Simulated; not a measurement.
# Ho2Si4, PBE: a self-consistent calculation at fixed positions

Program: an electronic-structure code (development build), plane waves with its own PAW datasets. The cell is a known structure type with other elements put in, at an estimated volume. It was generated, and needn't be a real material.

## Input

Lengths are in Å, energies in eV and positions fractional. Keys for the starting density, mixing and convergence are left out.

```yaml
crystal:
  lattice:
    - [0.0, 3.97341, 0.0]
    - [3.97341, 0.0, 0.0]
    - [1.986705, 1.986705, -6.907723]
  atoms:
    - { symbol: Ho, position: [0.0, 0.0, 0.0] }
    - { symbol: Ho, position: [0.75, 0.25, 0.5] }
    - { symbol: Si, position: [0.4165, 0.4165, 0.167] }
    - { symbol: Si, position: [0.1665, 0.6665, 0.667] }
    - { symbol: Si, position: [0.3335, 0.8335, 0.333] }
    - { symbol: Si, position: [0.5835, 0.5835, 0.833] }
kpoints:
  mp_grid: { grid: [5, 5, 3], shift: [0.0, 0.0, 0.0] }
magnetization:
  spin_polarized: false
scf:
  occupations: { method: fermi_dirac }
  lower_state_search: "off"
hamiltonian:
  pseudopotentials: { kind: paw }
  xc: pbe
basis:
  ecutwfc: 420
```

## Result

- Free energy: -25180.9094 eV per cell, -4196.8182 eV per atom (its zero depends on the PAW datasets)
- Energy extrapolated to zero smearing: -25180.2992 eV per cell
- Valence electrons: 58
- k-points at the start of the run: 24
- Spin: not polarised

Electrons near each atom are the smooth valence density's integral over a sphere (radii in Å: Ho 1.40, Si 1.40). The spheres may overlap, only waves up to 11 Å⁻¹ are summed, and the values aren't ionic charges.

| Atom | Electrons |
|---|---|
| Ho 1 | 19.06 |
| Ho 2 | 19.06 |
| Si 3 | 3.72 |
| Si 4 | 3.72 |
| Si 5 | 3.72 |
| Si 6 | 3.72 |

Long-wave Fourier components of the smooth valence density, as its integral over the cell times exp(-iG·r), in electrons:

| h k l | d, Å | Re | Im |
|---|---|---|---|
| 0 1 0 | 3.819 | 12.5 | -12.5 |
| 0 1 1 | 3.819 | 12.5 | 12.5 |
| 1 0 0 | 3.819 | 12.5 | 12.5 |
| 1 0 1 | 3.819 | 12.5 | -12.5 |
| 0 0 2 | 3.454 | 26.6 | 0.00 |
| 0 1 2 | 3.008 | 13.6 | -13.6 |
| 0 1 -1 | 3.008 | 13.6 | 13.6 |
| 1 0 2 | 3.008 | 13.6 | 13.6 |
| 1 0 -1 | 3.008 | 13.6 | -13.6 |
| 1 1 0 | 2.603 | 25.6 | 0.00 |
| 1 1 2 | 2.603 | 25.6 | 0.00 |
| 1 -1 1 | 2.603 | 25.6 | 0.00 |
| 1 -1 -1 | 2.603 | 25.6 | 0.00 |
| 0 1 -2 | 2.268 | 11.3 | -11.3 |

This state isn't known to be the ground state.
